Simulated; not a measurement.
# Ni3In, BLYP with spin-orbit coupling: a self-consistent calculation at fixed positions

Program: an electronic-structure code (development build), plane waves with its own PAW datasets. The cell is a known structure type with other elements put in, at an estimated volume. It was generated, and needn't be a real material.

## Input

Lengths are in Å, energies in eV and positions fractional. Keys for the starting density, mixing and convergence are left out.

```yaml
crystal:
  lattice:
    - [0.0, 3.843151, 0.0]
    - [3.843151, 0.0, 0.0]
    - [1.921576, 1.921576, -3.951116]
  atoms:
    - { symbol: Ni, position: [0.75, 0.25, 0.5] }
    - { symbol: Ni, position: [0.25, 0.75, 0.5] }
    - { symbol: In, position: [0.0, 0.0, 0.0] }
    - { symbol: Ni, position: [0.5, 0.5, 0.0] }
kpoints:
  mp_grid: { grid: [5, 5, 5], shift: [0.0, 0.0, 0.0] }
magnetization:
  noncollinear: true
  spin_orbit: true
scf:
  occupations: { method: fermi_dirac }
hamiltonian:
  pseudopotentials: { kind: paw_fr }
  xc: blyp
basis:
  ecutwfc: 420
```

## Result

- Free energy: -23161.4988 eV per cell, -5790.3747 eV per atom (its zero depends on the PAW datasets)
- Energy extrapolated to zero smearing: -23161.4124 eV per cell
- Valence electrons: 67
- k-points at the start of the run: 18
- Spin: spinor wavefunctions, with every site's spin moment under 0.01 μB

Electrons near each atom are the smooth valence density's integral over a sphere (radii in Å: Ni 1.38, In 1.40). The spheres may overlap, only waves up to 11 Å⁻¹ are summed, and the values aren't ionic charges.

| Atom | Electrons |
|---|---|
| Ni 1 | 17.52 |
| Ni 2 | 17.52 |
| In 3 | 11.64 |
| Ni 4 | 17.52 |

Long-wave Fourier components of the smooth valence density, as the integral over the cell of the density times exp(-iG·r), in electrons:

| h k l | d, Å | Re | Im |
|---|---|---|---|
| 0 0 1 | 3.951 | -5.96 | 0.00 |
| 0 1 1 | 3.456 | -6.04 | 0.00 |
| 1 0 1 | 3.456 | -6.04 | 0.00 |
| 0 1 0 | 3.456 | -6.04 | 0.00 |
| 1 0 0 | 3.456 | -6.04 | 0.00 |
| 1 1 1 | 2.717 | -6.05 | 0.00 |
| 1 -1 0 | 2.717 | -6.05 | 0.00 |
| 1 1 0 | 2.239 | 39.9 | 0.00 |
| 1 1 2 | 2.239 | 39.9 | 0.00 |
| 1 -1 1 | 2.239 | 39.9 | 0.00 |
| 1 -1 -1 | 2.239 | 39.9 | 0.00 |
| 0 1 -1 | 2.173 | -5.89 | 0.00 |
| 1 0 -1 | 2.173 | -5.89 | 0.00 |
| 0 1 2 | 2.173 | -5.89 | 0.00 |

This state isn't known to be the ground state.
